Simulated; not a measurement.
# Er2BaNiO5, PBE: a self-consistent calculation at fixed positions

Program: an electronic-structure code (development build), plane waves with its own PAW datasets. The cell is strained, with displaced atoms. It was generated, and needn't be a real material.

## Input

Lengths are in Å, energies in eV and positions fractional. Keys for the starting density, mixing and convergence are left out.

```yaml
crystal:
  lattice:
    - [-0.005362, 5.778845, 0.015166]
    - [3.776749, -0.003506, 0.002668]
    - [1.881679, 2.872747, -5.674651]
  symmetry: { detect: false, time_reversal: true }
  atoms:
    - { symbol: Er, position: [0.178875, 0.205208, 0.586942], spin: 3.0 }
    - { symbol: Er, position: [0.81248, 0.811034, 0.391707], spin: 3.0 }
    - { symbol: Ba, position: [0.490674, 0.016684, 0.015391] }
    - { symbol: Ni, position: [0.989299, 0.466905, 0.018314], spin: 2.0 }
    - { symbol: O, position: [0.420967, 0.628519, 0.690921] }
    - { symbol: O, position: [0.903735, 0.63489, 0.703431] }
    - { symbol: O, position: [0.598627, 0.357135, 0.324822] }
    - { symbol: O, position: [0.106843, 0.336095, 0.290744] }
    - { symbol: O, position: [0.008333, 0.987737, 0.992039] }
kpoints:
  mp_grid: { grid: [4, 5, 3], shift: [0.0, 0.5, 0.5] }
magnetization:
  spin_polarized: true
scf:
  occupations: { method: fermi_dirac, width: 0.1186 }
  lower_state_search: standard
hamiltonian:
  pseudopotentials: { kind: paw }
  xc: pbe
basis:
  ecutwfc: 420
```

## Result

- Free energy: -38810.7340 eV per cell, -4312.3038 eV per atom (its zero depends on the PAW datasets)
- Energy extrapolated to zero smearing: -38810.6532 eV per cell
- Valence electrons: 102
- k-points at the start of the run: 31
- Spin: collinear
- Total spin moment of the cell: about 7.6 μB

Electrons near each atom are the smooth valence density's integral over a sphere (radii in Å: Er 1.40, Ba 1.40, Ni 1.38, O 0.95). The spheres may overlap, only waves up to 11 Å⁻¹ are summed, and the values aren't ionic charges. The spin moments are the program's own, from other spheres that don't overlap.

| Atom | Electrons | Spin moment, μB |
|---|---|---|
| Er 1 | 20.09 | 2.81 |
| Er 2 | 20.10 | 2.81 |
| Ba 3 | 7.38 | 0.00 |
| Ni 4 | 17.89 | 1.30 |
| O 5 | 5.59 | 0.14 |
| O 6 | 5.65 | 0.09 |
| O 7 | 5.64 | 0.12 |
| O 8 | 5.71 | 0.11 |
| O 9 | 5.77 | 0.09 |

Long-wave Fourier components of the smooth valence density, as its integral over the cell times exp(-iG·r), in electrons:

| h k l | d, Å | Re | Im |
|---|---|---|---|
| 0 0 1 | 5.684 | -9.77 | -4.13 |
| 1 0 0 | 5.162 | 29.5 | 1.10 |
| 1 0 1 | 5.140 | 22.5 | -0.79 |
| 0 1 0 | 3.586 | -6.75 | -4.45 |
| 0 1 1 | 3.583 | -6.51 | -2.17 |
| 1 0 -1 | 3.176 | -9.22 | 2.34 |
| 1 -1 0 | 3.164 | 18.6 | 2.86 |
| 1 0 2 | 3.161 | -8.69 | -5.24 |
| 1 1 1 | 3.159 | 15.5 | 0.01 |
| 2 0 1 | 2.889 | 30.5 | 5.38 |
| 0 0 2 | 2.842 | 16.2 | -1.65 |
| 1 -1 -1 | 2.767 | -33.6 | -0.61 |
| 1 1 0 | 2.766 | -31.1 | -3.43 |
| 1 -1 1 | 2.763 | -34.6 | -0.26 |

This state isn't known to be the ground state. An open f shell has many self-consistent states, and a run often ends in a higher one.
